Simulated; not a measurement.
# O, PBE: a self-consistent calculation at fixed positions

Program: an electronic-structure code (development build), plane waves with its own PAW datasets. The system is an isolated atom, molecule or cluster in a periodic box.

## Input

Lengths are in Å, energies in eV and positions fractional. Keys for the starting density, mixing and convergence are left out.

```yaml
crystal:
  lattice:
    - [6.555327, 0.0, 0.0]
    - [0.0, 6.93356, 0.0]
    - [0.0, 0.0, 7.763816]
  atoms:
    - { symbol: O, position: [0.708805, 0.157063, 0.481528] }
kpoints:
  mp_grid: { grid: [1, 1, 1], shift: [0.0, 0.0, 0.0] }
magnetization:
  spin_polarized: false
scf:
  occupations: { method: fermi_dirac }
  lower_state_search: "off"
hamiltonian:
  pseudopotentials: { kind: paw }
  xc: pbe
basis:
  ecutwfc: 420
```

## Result

- Free energy: -560.3366 eV per cell, -560.3366 eV per atom (its zero depends on the PAW datasets)
- Energy extrapolated to zero smearing: -560.1456 eV per cell
- Valence electrons: 6
- k-points at the start of the run: 1
- Spin: not polarised

Electrons near each atom are the smooth valence density's integral over a sphere (radii in Å: O 0.95). The spheres may overlap, only waves up to 11 Å⁻¹ are summed, and the values aren't ionic charges.

| Atom | Electrons |
|---|---|
| O 1 | 5.00 |

Long-wave Fourier components of the smooth valence density, as its integral over the cell times exp(-iG·r), in electrons:

| h k l | d, Å | Re | Im |
|---|---|---|---|
| 0 0 1 | 7.764 | -5.62 | -0.66 |
| 0 1 0 | 6.934 | 3.07 | -4.65 |
| 1 0 0 | 6.555 | -1.42 | 5.34 |
| 0 1 1 | 5.171 | -3.39 | 4.03 |
| 0 1 -1 | 5.171 | -2.38 | 4.70 |
| 1 0 1 | 5.009 | 1.91 | -4.86 |
| 1 0 -1 | 5.009 | 0.74 | -5.17 |
| 1 1 0 | 4.763 | 3.43 | 3.85 |
| 1 -1 0 | 4.763 | -4.88 | 1.65 |
| 1 1 1 | 4.060 | -2.80 | -3.99 |
| 1 1 -1 | 4.060 | -3.65 | -3.24 |
| 1 -1 1 | 4.060 | 4.77 | -1.01 |
| 1 -1 -1 | 4.060 | 4.41 | -2.08 |
| 0 0 2 | 3.882 | 4.66 | 1.10 |

This state isn't known to be the ground state.
